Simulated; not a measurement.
# H4Ti2Fe2, PBE: a self-consistent calculation at fixed positions

Program: an electronic-structure code (development build), plane waves with its own PAW datasets. The cell is strained, with displaced atoms. It was generated, and needn't be a real material.

## Input

Lengths are in Å, energies in eV and positions fractional. Keys for the starting density, mixing and convergence are left out.

```yaml
crystal:
  lattice:
    - [4.590479, -0.006015, -0.009632]
    - [-0.568055, 4.609585, -0.0008]
    - [-0.0058, -0.001204, 2.792253]
  atoms:
    - { symbol: H, position: [0.003355, 0.959503, 0.951551] }
    - { symbol: Ti, position: [0.265287, 0.238672, 0.455322] }
    - { symbol: Ti, position: [0.760333, 0.76331, 0.527028] }
    - { symbol: H, position: [0.454887, 0.981492, 0.036727] }
    - { symbol: H, position: [0.03253, 0.486533, 0.516325] }
    - { symbol: H, position: [0.54312, 0.500774, 0.016516] }
    - { symbol: Fe, position: [0.211542, 0.724735, 0.036958] }
    - { symbol: Fe, position: [0.786227, 0.278033, 0.985454] }
kpoints:
  mp_grid: { grid: [4, 4, 6], shift: [0.5, 0.0, 0.0] }
magnetization:
  spin_polarized: false
scf:
  occupations: { method: fermi_dirac }
  lower_state_search: "off"
hamiltonian:
  pseudopotentials: { kind: paw }
  xc: pbe
basis:
  ecutwfc: 420
```

## Result

- Free energy: -14025.0665 eV per cell, -1753.1333 eV per atom (its zero depends on the PAW datasets)
- Energy extrapolated to zero smearing: -14024.9750 eV per cell
- Valence electrons: 60
- k-points at the start of the run: 48
- Spin: not polarised

Electrons near each atom are the smooth valence density's integral over a sphere (radii in Å: H 0.66, Ti 1.40, Fe 1.40). The spheres may overlap, only waves up to 11 Å⁻¹ are summed, and the values aren't ionic charges.

| Atom | Electrons |
|---|---|
| H 1 | 0.80 |
| Ti 2 | 11.35 |
| Ti 3 | 11.35 |
| H 4 | 0.76 |
| H 5 | 0.76 |
| H 6 | 0.75 |
| Fe 7 | 16.53 |
| Fe 8 | 16.22 |

Long-wave Fourier components of the smooth valence density, as its integral over the cell times exp(-iG·r), in electrons:

| h k l | d, Å | Re | Im |
|---|---|---|---|
| 0 1 0 | 4.609 | -3.15 | 0.27 |
| 1 0 0 | 4.555 | 6.16 | -0.14 |
| 1 -1 0 | 3.461 | -8.59 | -1.94 |
| 1 1 0 | 3.056 | 6.64 | 1.05 |
| 0 0 1 | 2.792 | 9.43 | -2.25 |
| 0 1 -1 | 2.389 | -3.58 | -0.26 |
| 0 1 1 | 2.387 | -2.66 | 0.14 |
| 1 0 -1 | 2.385 | 9.40 | -0.11 |
| 1 0 1 | 2.376 | -2.07 | 0.45 |
| 0 2 0 | 2.304 | -27.3 | 0.98 |
| 2 0 0 | 2.278 | -26.1 | 1.35 |
| 1 -1 -1 | 2.176 | -26.7 | -0.89 |
| 1 -1 1 | 2.170 | -27.6 | 0.84 |
| 1 -2 0 | 2.167 | 3.39 | -0.42 |

This state isn't known to be the ground state.
